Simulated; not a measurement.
# Cu2I2, PBE: a self-consistent calculation at fixed positions

Program: an electronic-structure code (development build), plane waves with its own PAW datasets. The cell is a known structure type with other elements put in, then strained and with its atoms displaced. It was generated, and needn't be a real material.

## Input

Lengths are in Å, energies in eV and positions fractional. Keys for the starting density, mixing and convergence are left out.

```yaml
crystal:
  lattice:
    - [4.262043, 0.013037, 0.104165]
    - [2.11264, -6.060063, -0.036976]
    - [-0.119374, -0.072391, -4.927177]
  atoms:
    - { symbol: Cu, position: [0.398927, 0.213524, 0.746039] }
    - { symbol: Cu, position: [0.627482, 0.7918, 0.289018] }
    - { symbol: I, position: [0.100686, 0.739454, 0.771891] }
    - { symbol: I, position: [0.885149, 0.297823, 0.220517] }
kpoints:
  mp_grid: { grid: [5, 3, 4], shift: [0.5, 0.0, 0.0] }
magnetization:
  spin_polarized: false
scf:
  occupations: { method: fermi_dirac }
  lower_state_search: "off"
hamiltonian:
  pseudopotentials: { kind: paw }
  xc: pbe
basis:
  ecutwfc: 420
```

## Result

- Free energy: -28274.2790 eV per cell, -7068.5697 eV per atom (its zero depends on the PAW datasets)
- Energy extrapolated to zero smearing: -28274.2704 eV per cell
- Valence electrons: 72
- k-points at the start of the run: 31
- Spin: not polarised

Electrons near each atom are the smooth valence density's integral over a sphere (radii in Å: Cu 1.40, I 1.40). The spheres may overlap, only waves up to 11 Å⁻¹ are summed, and the values aren't ionic charges.

| Atom | Electrons |
|---|---|
| Cu 1 | 17.84 |
| Cu 2 | 17.88 |
| I 3 | 14.99 |
| I 4 | 15.01 |

Long-wave Fourier components of the smooth valence density, as its integral over the cell times exp(-iG·r), in electrons:

| h k l | d, Å | Re | Im |
|---|---|---|---|
| 0 1 0 | 6.065 | 3.19 | 0.48 |
| 0 0 1 | 4.921 | -0.15 | 0.61 |
| 1 0 0 | 4.024 | -4.81 | 2.90 |
| 1 1 0 | 4.011 | -14.6 | 1.79 |
| 0 1 1 | 3.877 | 5.15 | -1.49 |
| 0 1 -1 | 3.768 | -9.02 | -6.14 |
| 1 0 -1 | 3.204 | -27.0 | -0.67 |
| 1 1 -1 | 3.166 | 39.9 | -1.70 |
| 1 1 1 | 3.056 | -29.2 | 3.58 |
| 1 0 1 | 3.034 | 36.8 | -3.21 |
| 0 2 0 | 3.032 | -44.2 | 5.26 |
| 1 -1 0 | 2.939 | -1.66 | -3.30 |
| 1 2 0 | 2.925 | -8.28 | 2.35 |
| 0 2 1 | 2.616 | 19.3 | -3.02 |

This state isn't known to be the ground state.
